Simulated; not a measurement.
# CaMn, a composed functional: a self-consistent calculation at fixed positions

Program: an electronic-structure code (development build), plane waves with its own PAW datasets. The cell is a known structure type with other elements put in, then strained and with its atoms displaced. It was generated, and needn't be a real material.

## Input

Lengths are in Å, energies in eV and positions fractional. Keys for the starting density, mixing and convergence are left out.

```yaml
crystal:
  lattice:
    - [3.670774, -0.005639, -0.016368]
    - [-0.005639, 3.699645, -0.001036]
    - [-0.016368, -0.001036, 3.683453]
  atoms:
    - { symbol: Ca, position: [0.002674, 0.018419, 0.025994], spin: 0.0 }
    - { symbol: Mn, position: [0.550564, 0.501453, 0.486928], spin: 4.5 }
kpoints:
  mp_grid: { grid: [5, 5, 5], shift: [0, 0, 0] }
magnetization:
  spin_polarized: true
scf:
  occupations: { method: fermi_dirac }
hamiltonian:
  pseudopotentials: { kind: paw }
  xc: { preset: r2scan0, exx: 0.325 }
basis:
  ecutwfc: 500
```

## Result

- Free energy: -5723.3150 eV per cell, -2861.6575 eV per atom (its zero depends on the PAW datasets)
- Energy extrapolated to zero smearing: -5723.3126 eV per cell
- Valence electrons: 25
- k-points at the start of the run: 63
- Spin: collinear
- Total spin moment of the cell: about 5.3 μB

Electrons near each atom are the smooth valence density's integral over a sphere (radii in Å: Ca 1.40, Mn 1.40). The spheres may overlap, only waves up to 11 Å⁻¹ are summed, and the values aren't ionic charges. The spin moments are the program's own, from other spheres that don't overlap.

| Atom | Electrons | Spin moment, μB |
|---|---|---|
| Ca 1 | 8.48 | 0.03 |
| Mn 2 | 13.82 | 4.83 |

Long-wave Fourier components of the smooth valence density, as its integral over the cell times exp(-iG·r), in electrons:

| h k l | d, Å | Re | Im |
|---|---|---|---|
| 0 1 0 | 3.700 | -5.01 | -0.65 |
| 0 0 1 | 3.683 | -5.01 | -1.99 |
| 1 0 0 | 3.671 | -4.39 | 3.46 |
| 1 0 -1 | 2.612 | 13.5 | -2.91 |
| 0 1 -1 | 2.611 | 14.2 | -0.66 |
| 1 -1 0 | 2.610 | 13.7 | -2.40 |
| 0 1 1 | 2.610 | 14.0 | -0.68 |
| 1 1 0 | 2.602 | 13.7 | -3.62 |
| 1 0 1 | 2.588 | 13.9 | -3.05 |
| 1 -1 -1 | 2.135 | -3.52 | 4.07 |
| 1 1 -1 | 2.132 | -3.33 | 3.29 |
| 1 -1 1 | 2.123 | -3.78 | 1.53 |
| 1 1 1 | 2.118 | -3.92 | 0.77 |
| 0 2 0 | 1.850 | 10.1 | -0.85 |

This state isn't known to be the ground state.
